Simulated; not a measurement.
# Fe2Br2F2, PBE +U: a self-consistent calculation at fixed positions

Program: an electronic-structure code (development build), plane waves with its own PAW datasets. The cell is a known structure type with other elements put in, then strained and with its atoms displaced. It was generated, and needn't be a real material.

## Input

Lengths are in Å, energies in eV and positions fractional. Keys for the starting density, mixing and convergence are left out.

```yaml
crystal:
  lattice:
    - [4.007542, -0.036036, 0.009714]
    - [-0.075475, 8.121638, 0.067288]
    - [0.008486, 0.028064, 3.546371]
  atoms:
    - { symbol: Fe, position: [0.265708, 0.118398, 0.749228], spin: 4, spin_axis: [0.00239, 0.00791, 0.99997] }
    - { symbol: Fe, position: [0.739974, 0.884271, 0.241547], spin: -4, spin_axis: [0.00239, 0.00791, 0.99997] }
    - { symbol: Br, position: [0.25453, 0.334512, 0.250045] }
    - { symbol: Br, position: [0.756808, 0.67029, 0.757628] }
    - { symbol: F, position: [0.244576, 0.949058, 0.246646] }
    - { symbol: F, position: [0.750537, 0.051456, 0.736277] }
kpoints:
  mp_grid: { grid: [5, 3, 5], shift: [0.0, 0.5, 0.5] }
magnetization:
  noncollinear: true
  spin_orbit: false
scf:
  occupations: { method: fermi_dirac }
hamiltonian:
  pseudopotentials: { kind: paw }
  xc: pbe
  hubbard:
    projectors: all-electron-ortho-atomic
    sites: [{ species: Fe, l: d, u: 5.73, j: 0.69 }]
basis:
  ecutwfc: 420
```

## Result

- Free energy: -16143.0316 eV per cell, -2690.5053 eV per atom (its zero depends on the PAW datasets)
- Energy extrapolated to zero smearing: -16143.0316 eV per cell
- Valence electrons: 60
- k-points at the start of the run: 75
- Spin: spinor wavefunctions
- Total spin moment of the cell: about (0.0, 0.0, 0.0) μB

Electrons near each atom are the smooth valence density's integral over a sphere (radii in Å: Fe 1.40, Br 1.40, F 0.96). The spheres may overlap, only waves up to 11 Å⁻¹ are summed, and the values aren't ionic charges. The spin moments are the program's own, under a smooth weight round each atom that overlaps its neighbours', so an atom can show some of a neighbour's spin and they needn't add up to the total.

| Atom | Electrons | Spin moment (x, y, z), μB |
|---|---|---|
| Fe 1 | 15.19 | 0.01, 0.03, 3.50 |
| Fe 2 | 15.21 | -0.01, -0.03, -3.50 |
| Br 3 | 6.15 | 0.00, 0.00, 0.08 |
| Br 4 | 6.16 | 0.00, 0.00, -0.08 |
| F 5 | 6.75 | 0.00, 0.00, -0.16 |
| F 6 | 6.75 | 0.00, 0.00, 0.16 |

Eigenvalues of the Hubbard occupation matrices (spin and orbital together):

- Fe 1 3d: 0.03 0.04 0.09 0.10 0.99 1.00 1.00 1.00 1.00 1.00
- Fe 2 3d: 0.03 0.04 0.09 0.10 0.99 1.00 1.00 1.00 1.00 1.00

Long-wave Fourier components of the smooth valence density, as its integral over the cell times exp(-iG·r), in electrons:

| h k l | d, Å | Re | Im |
|---|---|---|---|
| 0 1 0 | 8.120 | 28.8 | -0.11 |
| 0 2 0 | 4.060 | 7.61 | 0.07 |
| 1 0 0 | 4.007 | -1.78 | 0.04 |
| 1 -1 0 | 3.620 | 18.2 | -0.35 |
| 1 1 0 | 3.567 | -20.6 | 0.86 |
| 0 0 1 | 3.546 | 0.38 | -0.01 |
| 0 1 1 | 3.269 | 13.5 | 0.74 |
| 0 1 -1 | 3.230 | -13.5 | 0.85 |
| 1 -2 0 | 2.878 | 11.1 | -0.12 |
| 1 2 0 | 2.826 | -11.2 | 0.56 |
| 0 3 0 | 2.707 | -2.16 | 0.08 |
| 0 2 1 | 2.692 | 30.7 | 0.35 |
| 1 0 1 | 2.662 | 6.42 | -0.20 |
| 0 2 -1 | 2.650 | -30.8 | 1.34 |

This state isn't known to be the ground state.
